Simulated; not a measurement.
# Se2Rb4Cl12, r2SCAN: a self-consistent calculation at fixed positions

Program: an electronic-structure code (development build), plane waves with its own PAW datasets. The cell is a slab in vacuum. It was generated, and needn't be a real material.

## Input

Lengths are in Å, energies in eV and positions fractional. Keys for the starting density, mixing and convergence are left out.

```yaml
crystal:
  lattice:
    - [7.055541, 0.0, 0.0]
    - [-3.522875, -6.119671, 0.0]
    - [0.0, 0.0, 20.972822]
  atoms:
    - { symbol: Se, position: [0.946591, 0.030971, 0.036461] }
    - { symbol: Se, position: [0.625519, 0.363111, 0.313495] }
    - { symbol: Rb, position: [0.60708, 0.393729, 0.092249] }
    - { symbol: Rb, position: [0.309897, 0.690144, 0.37555] }
    - { symbol: Rb, position: [0.961065, 0.066452, 0.235809] }
    - { symbol: Rb, position: [0.661171, 0.419846, 0.50986] }
    - { symbol: Cl, position: [0.100521, 0.339334, 0.106672] }
    - { symbol: Cl, position: [0.792066, 0.708987, 0.377293] }
    - { symbol: Cl, position: [0.962058, 0.539245, 0.24128] }
    - { symbol: Cl, position: [0.617656, 0.847371, 0.526778] }
    - { symbol: Cl, position: [0.444572, 0.039363, 0.245546] }
    - { symbol: Cl, position: [0.114303, 0.392599, 0.515404] }
    - { symbol: Cl, position: [0.64993, 0.864604, 0.093055] }
    - { symbol: Cl, position: [0.29305, 0.20442, 0.376066] }
    - { symbol: Cl, position: [0.121394, 0.870121, 0.096136] }
    - { symbol: Cl, position: [0.813101, 0.243045, 0.370767] }
    - { symbol: Cl, position: [0.460134, 0.554607, 0.248334] }
    - { symbol: Cl, position: [0.149142, 0.865188, 0.527997] }
kpoints:
  mp_grid: { grid: [3, 3, 1], shift: [0.0, 0.5, 0.0] }
magnetization:
  spin_polarized: false
scf:
  occupations: { method: fermi_dirac }
  lower_state_search: "off"
hamiltonian:
  pseudopotentials: { kind: paw }
  xc: r2scan
basis:
  ecutwfc: 500
```

## Result

- Free energy: -37087.5995 eV per cell, -2060.4222 eV per atom (its zero depends on the PAW datasets)
- Energy extrapolated to zero smearing: -37087.3837 eV per cell
- Valence electrons: 152
- k-points at the start of the run: 5
- Spin: not polarised

Electrons near each atom are the smooth valence density's integral over a sphere (radii in Å: Se 1.40, Rb 1.40, Cl 1.28). The spheres may overlap, only waves up to 11 Å⁻¹ are summed, and the values aren't ionic charges.

| Atom | Electrons |
|---|---|
| Se 1 | 14.94 |
| Se 2 | 14.77 |
| Rb 3 | 7.43 |
| Rb 4 | 7.46 |
| Rb 5 | 7.45 |
| Rb 6 | 7.45 |
| Cl 7 | 6.17 |
| Cl 8 | 6.15 |
| Cl 9 | 6.16 |
| Cl 10 | 6.00 |
| Cl 11 | 6.17 |
| Cl 12 | 6.00 |
| Cl 13 | 6.20 |
| Cl 14 | 6.15 |
| Cl 15 | 6.15 |
| Cl 16 | 6.22 |
| Cl 17 | 6.19 |
| Cl 18 | 5.98 |

Long-wave Fourier components of the smooth valence density, as the integral over the cell of the density times exp(-iG·r), in electrons:

| h k l | d, Å | Re | Im |
|---|---|---|---|
| 0 0 1 | 20.973 | -15.5 | -81.8 |
| 0 0 2 | 10.486 | 11.9 | -3.69 |
| 0 0 3 | 6.991 | 8.64 | -12.1 |
| 0 1 0 | 6.120 | -0.86 | -11.7 |
| 1 0 0 | 6.115 | 4.56 | 15.8 |
| 1 -1 0 | 6.111 | 13.2 | -6.13 |
| 0 1 1 | 5.875 | 9.37 | 5.21 |
| 0 1 -1 | 5.875 | 34.3 | -8.92 |
| 1 0 1 | 5.870 | 27.5 | 6.53 |
| 1 0 -1 | 5.870 | 7.99 | -2.73 |
| 1 -1 1 | 5.867 | 6.98 | 7.87 |
| 1 -1 -1 | 5.867 | 25.3 | 15.2 |
| 0 1 2 | 5.285 | 20.4 | -6.97 |
| 0 1 -2 | 5.285 | 7.82 | 23.3 |

This state isn't known to be the ground state.
